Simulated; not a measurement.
# EuIn2, r2SCAN: a self-consistent calculation at fixed positions

Program: an electronic-structure code (development build), plane waves with its own PAW datasets. The cell is a known structure type with other elements put in, at an estimated volume. It was generated, and needn't be a real material.

## Input

Lengths are in Å, energies in eV and positions fractional. Keys for the starting density, mixing and convergence are left out.

```yaml
crystal:
  lattice:
    - [5.037395, 0.0, 0.0]
    - [-2.518698, 4.362516, 0.0]
    - [0.0, 0.0, 3.755241]
  atoms:
    - { symbol: Eu, position: [0.0, 0.0, 0.0] }
    - { symbol: In, position: [0.3333, 0.6667, 0.5] }
    - { symbol: In, position: [0.6666, 0.3333, 0.5] }
kpoints:
  mp_grid: { grid: [4, 4, 5], shift: [0.0, 0.0, 0.5] }
magnetization:
  spin_polarized: false
scf:
  occupations: { method: methfessel_paxton, width: 0.0956 }
  lower_state_search: "off"
hamiltonian:
  pseudopotentials: { kind: paw }
  xc: r2scan
basis:
  ecutwfc: 500
```

## Result

- Free energy: -19997.9046 eV per cell, -6665.9682 eV per atom (its zero depends on the PAW datasets)
- Energy extrapolated to zero smearing: -19997.9008 eV per cell
- Valence electrons: 43
- k-points at the start of the run: 21
- Spin: not polarised

Electrons near each atom are the smooth valence density's integral over a sphere (radii in Å: Eu 1.40, In 1.40). The spheres may overlap, only waves up to 11 Å⁻¹ are summed, and the values aren't ionic charges.

| Atom | Electrons |
|---|---|
| Eu 1 | 14.68 |
| In 2 | 11.50 |
| In 3 | 11.50 |

Long-wave Fourier components of the smooth valence density, as its integral over the cell times exp(-iG·r), in electrons:

| h k l | d, Å | Re | Im |
|---|---|---|---|
| 0 1 0 | 4.362 | 2.64 | 0.00 |
| 1 0 0 | 4.362 | 2.63 | 0.00 |
| 1 -1 0 | 4.362 | 2.63 | 0.00 |
| 0 0 1 | 3.755 | -6.55 | 0.00 |
| 0 1 1 | 2.846 | 16.3 | 0.00 |
| 0 1 -1 | 2.846 | 16.3 | 0.00 |
| 1 0 1 | 2.846 | 16.3 | 0.00 |
| 1 0 -1 | 2.846 | 16.3 | 0.00 |
| 1 -1 1 | 2.846 | 16.3 | 0.00 |
| 1 -1 -1 | 2.846 | 16.3 | 0.00 |
| 1 1 0 | 2.519 | 20.7 | 0.00 |
| 1 -2 0 | 2.519 | 20.7 | 0.00 |
| 2 -1 0 | 2.519 | 20.7 | 0.01 |
| 0 2 0 | 2.181 | 1.55 | 0.00 |

A later search on this cell and these settings reached a state 61 meV per atom lower, so the state above isn't the ground state.
